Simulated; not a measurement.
# Cu8BaS6, r2SCAN: a self-consistent calculation at fixed positions

Program: an electronic-structure code (development build), plane waves with its own PAW datasets. The cell is a crystal's, with a point defect. It was generated, and needn't be a real material.

## Input

Lengths are in Å, energies in eV and positions fractional. Keys for the starting density, mixing and convergence are left out.

```yaml
crystal:
  lattice:
    - [4.064891, -0.005594, -0.038489]
    - [2.042, -6.725851, -0.0515]
    - [0.098379, -0.04827, -10.235516]
  atoms:
    - { symbol: Cu, position: [0.098525, 0.789334, 0.47306] }
    - { symbol: Cu, position: [0.898571, 0.213634, 0.969101] }
    - { symbol: Cu, position: [0.898762, 0.200907, 0.534894] }
    - { symbol: Cu, position: [0.112981, 0.789121, 0.031218] }
    - { symbol: Ba, position: [0.243892, 0.501518, 0.75174] }
    - { symbol: S, position: [0.074467, 0.873111, 0.252251] }
    - { symbol: S, position: [0.945373, 0.140084, 0.753854] }
    - { symbol: S, position: [0.638627, 0.697709, 0.551666] }
    - { symbol: S, position: [0.337231, 0.299209, 0.052297] }
    - { symbol: S, position: [0.354262, 0.299255, 0.445954] }
    - { symbol: S, position: [0.656122, 0.694102, 0.946986] }
    - { symbol: Cu, position: [0.504061, 0.0028, 0.624496] }
    - { symbol: Cu, position: [0.499737, 0.994662, 0.128557] }
    - { symbol: Cu, position: [0.516127, 0.997746, 0.370225] }
    - { symbol: Cu, position: [0.484134, 0.008476, 0.873129] }
kpoints:
  mp_grid: { grid: [5, 3, 2], shift: [0.0, 0.0, 0.5] }
magnetization:
  spin_polarized: false
scf:
  occupations: { method: fermi_dirac }
  lower_state_search: "off"
hamiltonian:
  pseudopotentials: { kind: paw }
  xc: r2scan
basis:
  ecutwfc: 500
```

## Result

- Free energy: -64455.8678 eV per cell, -4297.0579 eV per atom (its zero depends on the PAW datasets)
- Energy extrapolated to zero smearing: -64455.7352 eV per cell
- Valence electrons: 198
- k-points at the start of the run: 15
- Spin: not polarised

Electrons near each atom are the smooth valence density's integral over a sphere (radii in Å: Cu 1.40, Ba 1.40, S 1.32). The spheres may overlap, only waves up to 11 Å⁻¹ are summed, and the values aren't ionic charges.

| Atom | Electrons |
|---|---|
| Cu 1 | 18.69 |
| Cu 2 | 18.76 |
| Cu 3 | 18.69 |
| Cu 4 | 18.64 |
| Ba 5 | 7.40 |
| S 6 | 5.39 |
| S 7 | 5.50 |
| S 8 | 5.49 |
| S 9 | 5.41 |
| S 10 | 5.37 |
| S 11 | 5.45 |
| Cu 12 | 18.69 |
| Cu 13 | 18.67 |
| Cu 14 | 18.68 |
| Cu 15 | 18.68 |

Long-wave Fourier components of the smooth valence density, as its integral over the cell times exp(-iG·r), in electrons:

| h k l | d, Å | Re | Im |
|---|---|---|---|
| 0 0 1 | 10.234 | 0.07 | 9.06 |
| 0 1 0 | 6.723 | 82.0 | -0.51 |
| 0 1 1 | 5.643 | 13.9 | -8.37 |
| 0 1 -1 | 5.595 | -17.1 | 6.50 |
| 0 0 2 | 5.117 | 59.9 | -1.03 |
| 0 1 2 | 4.090 | 10.8 | -0.02 |
| 0 1 -2 | 4.053 | 8.41 | 1.85 |
| 1 1 0 | 3.893 | -15.7 | 4.52 |
| 1 0 0 | 3.888 | -14.7 | -5.82 |
| 1 1 1 | 3.665 | 9.70 | -3.88 |
| 1 0 1 | 3.653 | -7.35 | -2.10 |
| 1 0 -1 | 3.616 | 6.95 | -4.89 |
| 1 1 -1 | 3.614 | -10.4 | -5.14 |
| 0 0 3 | 3.411 | -0.45 | -0.66 |

This state isn't known to be the ground state.
